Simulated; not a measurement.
# Sr2Ag2As2, a composed functional: a self-consistent calculation at fixed positions

Program: an electronic-structure code (development build), plane waves with its own PAW datasets. The cell matches entry 7209311 of the Crystallography Open Database, at 1.004 times its volume per atom.

## Input

Lengths are in Å, energies in eV and positions fractional. Keys for the starting density, mixing and convergence are left out.

```yaml
crystal:
  lattice:
    - [4.535226, 0.0, 0.0]
    - [-2.267613, 3.927622, 0.0]
    - [0.0, 0.0, 8.302398]
  atoms:
    - { symbol: Sr, position: [0.0, 0.0, 0.0] }
    - { symbol: Sr, position: [0.0, 0.0, 0.5] }
    - { symbol: Ag, position: [0.3333, 0.6667, 0.75] }
    - { symbol: Ag, position: [0.6666, 0.3333, 0.25] }
    - { symbol: As, position: [0.3333, 0.6667, 0.25] }
    - { symbol: As, position: [0.6666, 0.3333, 0.75] }
kpoints:
  mp_grid: { grid: [5, 5, 2], shift: [0.0, 0.0, 0.5] }
magnetization:
  spin_polarized: false
scf:
  occupations: { method: methfessel_paxton, width: 0.02 }
  lower_state_search: "off"
hamiltonian:
  pseudopotentials: { kind: paw }
  xc: { exchange: { pbe: 0.38, rpw86: 0.62 }, correlation: pbe }
basis:
  ecutwfc: 420
```

## Result

- Free energy: -32130.3179 eV per cell, -5355.0530 eV per atom (its zero depends on the PAW datasets)
- Energy extrapolated to zero smearing: -32130.3179 eV per cell
- Valence electrons: 88
- k-points at the start of the run: 9
- Spin: not polarised

Electrons near each atom are the smooth valence density's integral over a sphere (radii in Å: Sr 1.40, Ag 1.40, As 1.40). The spheres may overlap, only waves up to 11 Å⁻¹ are summed, and the values aren't ionic charges.

| Atom | Electrons |
|---|---|
| Sr 1 | 8.02 |
| Sr 2 | 8.02 |
| Ag 3 | 18.18 |
| Ag 4 | 18.18 |
| As 5 | 14.15 |
| As 6 | 14.15 |

Long-wave Fourier components of the smooth valence density, as its integral over the cell times exp(-iG·r), in electrons:

| h k l | d, Å | Re | Im |
|---|---|---|---|
| 0 0 2 | 4.151 | -41.8 | 0.00 |
| 0 1 0 | 3.928 | -14.6 | 0.00 |
| 1 0 0 | 3.928 | -14.6 | -0.01 |
| 1 -1 0 | 3.928 | -14.6 | -0.01 |
| 0 1 1 | 3.550 | -4.94 | 0.00 |
| 0 1 -1 | 3.550 | 4.94 | 0.00 |
| 1 0 1 | 3.550 | 4.94 | 0.00 |
| 1 0 -1 | 3.550 | -4.94 | 0.00 |
| 1 -1 1 | 3.550 | -4.94 | 0.00 |
| 1 -1 -1 | 3.550 | 4.94 | 0.00 |
| 0 1 2 | 2.853 | 30.5 | 0.00 |
| 0 1 -2 | 2.853 | 30.5 | 0.00 |
| 1 0 2 | 2.853 | 30.6 | 0.01 |
| 1 0 -2 | 2.853 | 30.6 | 0.01 |

This state isn't known to be the ground state.
